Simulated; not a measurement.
# Ba2Cd2Os2F2, r2SCAN with spin-orbit coupling: a self-consistent calculation at fixed positions

Program: an electronic-structure code (development build), plane waves with its own PAW datasets. The cell is a known structure type with other elements put in, at an estimated volume. It was generated, and needn't be a real material.

## Input

Lengths are in Å, energies in eV and positions fractional. Keys for the starting density, mixing and convergence are left out.

```yaml
crystal:
  lattice:
    - [4.347116, 0.0, 0.0]
    - [0.0, 4.347116, 0.0]
    - [0.0, 0.0, 9.246356]
  atoms:
    - { symbol: Ba, position: [0.25, 0.25, 0.35865] }
    - { symbol: Ba, position: [0.75, 0.75, 0.64135] }
    - { symbol: Cd, position: [0.25, 0.75, 0.0] }
    - { symbol: Cd, position: [0.75, 0.25, 0.0] }
    - { symbol: Os, position: [0.25, 0.25, 0.81486], spin: 2, spin_axis: [0.0, 0.0, 1.0] }
    - { symbol: Os, position: [0.75, 0.75, 0.18514], spin: -2, spin_axis: [0.0, 0.0, 1.0] }
    - { symbol: F, position: [0.25, 0.75, 0.5] }
    - { symbol: F, position: [0.75, 0.25, 0.5] }
kpoints:
  mp_grid: { grid: [4, 4, 2], shift: [0.5, 0.5, 0.5] }
magnetization:
  noncollinear: true
  spin_orbit: true
scf:
  occupations: { method: fermi_dirac, width: 0.0943 }
hamiltonian:
  pseudopotentials: { kind: paw_fr }
  xc: r2scan
basis:
  ecutwfc: 500
```

## Result

- Free energy: -52787.2050 eV per cell, -6598.4006 eV per atom (its zero depends on the PAW datasets)
- Energy extrapolated to zero smearing: -52787.1098 eV per cell
- Valence electrons: 106
- k-points at the start of the run: 32 (the crystal's symmetry wasn't imposed)
- Spin: spinor wavefunctions
- Total spin moment of the cell: about (0.0, 0.0, 0.6) μB

Electrons near each atom are the smooth valence density's integral over a sphere (radii in Å: Ba 1.40, Cd 1.40, Os 1.40, F 0.96). The spheres may overlap, only waves up to 11 Å⁻¹ are summed, and the values aren't ionic charges. The spin moments are the program's own, under a smooth weight round each atom that overlaps its neighbours', so an atom can show some of a neighbour's spin and they needn't add up to the total.

| Atom | Electrons | Spin moment (x, y, z), μB |
|---|---|---|
| Ba 1 | 7.42 | 0.00, 0.00, -0.01 |
| Ba 2 | 7.42 | 0.00, 0.00, 0.02 |
| Cd 3 | 18.91 | 0.00, 0.00, 0.01 |
| Cd 4 | 18.91 | 0.00, 0.00, 0.01 |
| Os 5 | 14.62 | 0.00, 0.00, 1.23 |
| Os 6 | 14.64 | 0.00, 0.00, -0.88 |
| F 7 | 6.77 | 0.00, 0.00, 0.00 |
| F 8 | 6.77 | 0.00, 0.00, 0.00 |

Long-wave Fourier components of the smooth valence density, as its integral over the cell times exp(-iG·r), in electrons:

| h k l | d, Å | Re | Im |
|---|---|---|---|
| 0 0 1 | 9.246 | 25.4 | -0.02 |
| 0 0 2 | 4.623 | 26.4 | -0.05 |
| 0 1 1 | 3.934 | 13.0 | 0.02 |
| 0 1 -1 | 3.934 | -13.0 | 0.02 |
| 1 0 1 | 3.934 | 13.0 | 0.02 |
| 1 0 -1 | 3.934 | -13.0 | 0.02 |
| 0 1 2 | 3.167 | 21.5 | 0.02 |
| 0 1 -2 | 3.167 | -21.5 | 0.02 |
| 1 0 2 | 3.167 | 21.5 | 0.02 |
| 1 0 -2 | 3.167 | -21.5 | 0.02 |
| 0 0 3 | 3.082 | 4.78 | 0.00 |
| 1 1 0 | 3.074 | 12.8 | 0.00 |
| 1 -1 0 | 3.074 | -12.8 | 0.00 |
| 1 1 1 | 2.917 | 12.6 | 0.02 |

A later search on this cell and these settings reached a state 3.6 meV per atom lower, so the state above isn't the ground state.
